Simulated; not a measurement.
# Li5O4Sb, PBE: a self-consistent calculation at fixed positions

Program: an electronic-structure code (development build), plane waves with its own PAW datasets. The cell is a crystal's, with a point defect. It was generated, and needn't be a real material.

## Input

Lengths are in Å, energies in eV and positions fractional. Keys for the starting density, mixing and convergence are left out.

```yaml
crystal:
  lattice:
    - [-0.00589, 3.834036, -0.016579]
    - [4.64602, -1.924206, 0.00844]
    - [1.804261, 0.019991, -5.289044]
  atoms:
    - { symbol: Li, position: [0.309137, 0.589917, 0.85264] }
    - { symbol: Li, position: [0.686901, 0.400012, 0.148679] }
    - { symbol: O, position: [0.874818, 0.701117, 0.830794] }
    - { symbol: Sb, position: [0.958601, 0.023595, 0.967254] }
    - { symbol: O, position: [0.140055, 0.301964, 0.666663] }
    - { symbol: O, position: [0.866592, 0.689245, 0.342809] }
    - { symbol: Li, position: [0.958782, 0.988456, 0.497825] }
    - { symbol: Li, position: [0.284971, 0.584562, 0.373317] }
    - { symbol: Li, position: [0.72553, 0.438251, 0.671964] }
    - { symbol: O, position: [0.482714, 0.022726, 0.005892] }
kpoints:
  mp_grid: { grid: [5, 4, 4], shift: [0.5, 0.0, 0.0] }
magnetization:
  spin_polarized: false
scf:
  occupations: { method: fermi_dirac }
hamiltonian:
  pseudopotentials: { kind: paw }
  xc: pbe
basis:
  ecutwfc: 420
```

## Result

- Free energy: -9780.7164 eV per cell, -978.0716 eV per atom (its zero depends on the PAW datasets)
- Energy extrapolated to zero smearing: -9780.7163 eV per cell
- Valence electrons: 54
- k-points at the start of the run: 42
- Spin: not polarised

Electrons near each atom are the smooth valence density's integral over a sphere (radii in Å: Li 1.40, O 0.95, Sb 1.40). The spheres may overlap, only waves up to 11 Å⁻¹ are summed, and the values aren't ionic charges.

| Atom | Electrons |
|---|---|
| Li 1 | 3.73 |
| Li 2 | 3.56 |
| O 3 | 5.86 |
| Sb 4 | 14.59 |
| O 5 | 5.96 |
| O 6 | 5.74 |
| Li 7 | 3.73 |
| Li 8 | 4.11 |
| Li 9 | 4.64 |
| O 10 | 5.89 |

Long-wave Fourier components of the smooth valence density, as its integral over the cell times exp(-iG·r), in electrons:

| h k l | d, Å | Re | Im |
|---|---|---|---|
| 0 0 1 | 5.289 | 12.0 | 7.52 |
| 0 1 0 | 4.394 | 5.25 | 2.82 |
| 0 1 1 | 4.091 | 18.6 | -0.65 |
| 1 -1 0 | 3.522 | 11.6 | -1.56 |
| 1 0 0 | 3.507 | 14.6 | 5.84 |
| 1 0 1 | 3.126 | 2.47 | 7.86 |
| 1 -1 -1 | 3.111 | 4.53 | -4.08 |
| 0 1 -1 | 2.945 | 8.86 | -0.72 |
| 1 -1 1 | 2.780 | -3.41 | 3.85 |
| 1 0 -1 | 2.754 | -2.39 | -1.55 |
| 0 1 2 | 2.680 | 3.19 | -1.63 |
| 0 0 2 | 2.644 | 5.18 | 6.80 |
| 1 -2 -1 | 2.367 | 4.17 | 3.72 |
| 1 1 1 | 2.365 | 5.20 | -0.59 |

This state isn't known to be the ground state.
